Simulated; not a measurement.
# O, PBE: a self-consistent calculation at fixed positions

Program: an electronic-structure code (development build), plane waves with its own PAW datasets. The system is an isolated atom, molecule or cluster in a periodic box.

## Input

Lengths are in Å, energies in eV and positions fractional. Keys for the starting density, mixing and convergence are left out.

```yaml
crystal:
  lattice:
    - [8.751638, 0.0, 0.0]
    - [0.0, 5.501262, 0.0]
    - [0.0, 0.0, 7.476566]
  atoms:
    - { symbol: O, position: [0.337836, 0.264623, 0.322689] }
kpoints:
  mp_grid: { grid: [1, 1, 1], shift: [0.0, 0.0, 0.0] }
magnetization:
  spin_polarized: false
scf:
  occupations: { method: fermi_dirac }
  lower_state_search: "off"
hamiltonian:
  pseudopotentials: { kind: paw }
  xc: pbe
basis:
  ecutwfc: 420
```

## Result

- Free energy: -560.3301 eV per cell, -560.3301 eV per atom (its zero depends on the PAW datasets)
- Energy extrapolated to zero smearing: -560.1392 eV per cell
- Valence electrons: 6
- k-points at the start of the run: 1
- Spin: not polarised

Electrons near each atom are the smooth valence density's integral over a sphere (radii in Å: O 0.95). The spheres may overlap, only waves up to 11 Å⁻¹ are summed, and the values aren't ionic charges.

| Atom | Electrons |
|---|---|
| O 1 | 5.00 |

Long-wave Fourier components of the smooth valence density, as its integral over the cell times exp(-iG·r), in electrons:

| h k l | d, Å | Re | Im |
|---|---|---|---|
| 1 0 0 | 8.752 | -3.00 | -4.88 |
| 0 0 1 | 7.477 | -2.48 | -5.05 |
| 1 0 1 | 5.685 | -2.87 | 4.56 |
| 1 0 -1 | 5.685 | 5.36 | -0.51 |
| 0 1 0 | 5.501 | -0.49 | -5.33 |
| 1 1 0 | 4.657 | -4.10 | 3.07 |
| 1 -1 0 | 4.657 | 4.59 | -2.27 |
| 0 1 1 | 4.431 | -4.30 | 2.63 |
| 0 1 -1 | 4.431 | 4.71 | 1.80 |
| 2 0 0 | 4.376 | -2.26 | 4.48 |
| 1 1 1 | 3.953 | 4.31 | 2.19 |
| 1 1 -1 | 3.953 | -0.90 | -4.75 |
| 1 -1 1 | 3.953 | -3.84 | -2.94 |
| 1 -1 -1 | 3.953 | 0.02 | 4.83 |

This state isn't known to be the ground state.
